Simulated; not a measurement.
# PLuO4Bi2, r2SCAN: a self-consistent calculation at fixed positions

Program: an electronic-structure code (development build), plane waves with its own PAW datasets. The cell is a known structure type with other elements put in, then strained and with its atoms displaced. It was generated, and needn't be a real material.

## Input

Lengths are in Å, energies in eV and positions fractional. Keys for the starting density, mixing and convergence are left out.

```yaml
crystal:
  lattice:
    - [3.701818, 0.007756, 0.013199]
    - [0.007756, 3.667313, -0.044288]
    - [0.030575, -0.102587, 8.530368]
  atoms:
    - { symbol: P, position: [0.996849, 0.010079, 0.493686] }
    - { symbol: Lu, position: [0.998158, 0.999898, 0.001731] }
    - { symbol: O, position: [0.502269, 0.993217, 0.851284] }
    - { symbol: O, position: [0.009451, 0.49316, 0.845299] }
    - { symbol: O, position: [0.487819, 0.005842, 0.151785] }
    - { symbol: O, position: [0.989507, 0.50456, 0.149499] }
    - { symbol: Bi, position: [0.50084, 0.504924, 0.718499] }
    - { symbol: Bi, position: [0.480299, 0.499292, 0.273236] }
kpoints:
  mp_grid: { grid: [5, 5, 2], shift: [0.0, 0.5, 0.0] }
magnetization:
  spin_polarized: false
scf:
  occupations: { method: fermi_dirac, width: 0.0356 }
  lower_state_search: "off"
hamiltonian:
  pseudopotentials: { kind: paw }
  xc: r2scan
basis:
  ecutwfc: 500
```

## Result

- Free energy: -42601.0776 eV per cell, -5325.1347 eV per atom (its zero depends on the PAW datasets)
- Energy extrapolated to zero smearing: -42601.0710 eV per cell
- Valence electrons: 84
- k-points at the start of the run: 26
- Spin: not polarised

Electrons near each atom are the smooth valence density's integral over a sphere (radii in Å: P 1.39, Lu 1.40, O 0.95, Bi 1.40). The spheres may overlap, only waves up to 11 Å⁻¹ are summed, and the values aren't ionic charges.

| Atom | Electrons |
|---|---|
| P 1 | 4.13 |
| Lu 2 | 23.25 |
| O 3 | 5.84 |
| O 4 | 5.83 |
| O 5 | 5.87 |
| O 6 | 5.86 |
| Bi 7 | 12.92 |
| Bi 8 | 12.99 |

Long-wave Fourier components of the smooth valence density, as its integral over the cell times exp(-iG·r), in electrons:

| h k l | d, Å | Re | Im |
|---|---|---|---|
| 0 0 1 | 8.528 | 28.0 | -0.49 |
| 0 0 2 | 4.264 | -3.19 | -1.25 |
| 1 0 0 | 3.702 | 2.98 | -1.12 |
| 0 1 0 | 3.667 | 2.93 | 0.06 |
| 1 0 1 | 3.405 | 18.3 | 0.04 |
| 0 1 -1 | 3.398 | 19.8 | 0.44 |
| 1 0 -1 | 3.387 | 20.2 | 0.30 |
| 0 1 1 | 3.339 | 19.0 | -0.26 |
| 0 0 3 | 2.843 | 5.95 | -0.30 |
| 0 1 -2 | 2.814 | 31.9 | -0.83 |
| 1 0 2 | 2.805 | 31.9 | 1.45 |
| 1 0 -2 | 2.785 | 30.8 | 0.81 |
| 0 1 2 | 2.748 | 31.3 | 0.37 |
| 1 1 0 | 2.611 | 13.8 | 0.38 |

This state isn't known to be the ground state.
